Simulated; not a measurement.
# Pd6B, r2SCAN: a self-consistent calculation at fixed positions

Program: an electronic-structure code (development build), plane waves with its own PAW datasets. The system is an isolated atom, molecule or cluster in a periodic box.

## Input

Lengths are in Å, energies in eV and positions fractional. Keys for the starting density, mixing and convergence are left out.

```yaml
crystal:
  lattice:
    - [14.479292, 0.0, 0.0]
    - [0.0, 14.479292, 0.0]
    - [0.0, 0.0, 14.479292]
  atoms:
    - { symbol: Pd, position: [0.356368786, 0.5, 0.5], spin: 1 }
    - { symbol: Pd, position: [0.5, 0.356368786, 0.5], spin: 1 }
    - { symbol: Pd, position: [0.5, 0.5, 0.356368786], spin: 1 }
    - { symbol: B, position: [0.5, 0.5, 0.5] }
    - { symbol: Pd, position: [0.5, 0.5, 0.643631214], spin: 1 }
    - { symbol: Pd, position: [0.5, 0.643631214, 0.5], spin: 1 }
    - { symbol: Pd, position: [0.643631214, 0.5, 0.5], spin: 1 }
kpoints:
  mp_grid: { grid: [1, 1, 1], shift: [0.0, 0.0, 0.0] }
magnetization:
  spin_polarized: true
scf:
  occupations: { method: fermi_dirac }
hamiltonian:
  pseudopotentials: { kind: paw }
  xc: r2scan
basis:
  ecutwfc: 500
```

## Result

- Free energy: -42060.0846 eV per cell, -6008.5835 eV per atom (its zero depends on the PAW datasets)
- Energy extrapolated to zero smearing: -42059.9480 eV per cell
- Valence electrons: 111
- k-points at the start of the run: 1
- Spin: collinear, with every site's spin moment under 0.01 μB

Electrons near each atom are the smooth valence density's integral over a sphere (radii in Å: Pd 1.40, B 1.15). The spheres may overlap, only waves up to 11 Å⁻¹ are summed, and the values aren't ionic charges.

| Atom | Electrons |
|---|---|
| Pd 1 | 17.17 |
| Pd 2 | 17.17 |
| Pd 3 | 17.17 |
| B 4 | 3.29 |
| Pd 5 | 17.17 |
| Pd 6 | 17.17 |
| Pd 7 | 17.17 |

Long-wave Fourier components of the smooth valence density, as its integral over the cell times exp(-iG·r), in electrons:

| h k l | d, Å | Re | Im |
|---|---|---|---|
| 0 0 1 | 14.479 | -95.3 | 0.00 |
| 0 1 0 | 14.479 | -95.3 | 0.00 |
| 1 0 0 | 14.479 | -95.3 | 0.00 |
| 0 1 1 | 10.238 | 80.3 | 0.00 |
| 0 1 -1 | 10.238 | 80.3 | 0.00 |
| 1 0 1 | 10.238 | 80.3 | 0.00 |
| 1 0 -1 | 10.238 | 80.3 | 0.00 |
| 1 1 0 | 10.238 | 80.3 | 0.00 |
| 1 -1 0 | 10.238 | 80.3 | 0.00 |
| 1 1 1 | 8.360 | -65.9 | 0.00 |
| 1 1 -1 | 8.360 | -65.9 | 0.00 |
| 1 -1 1 | 8.360 | -65.9 | 0.00 |
| 1 -1 -1 | 8.360 | -65.9 | 0.00 |
| 0 0 2 | 7.240 | 61.4 | 0.00 |

This state isn't known to be the ground state.
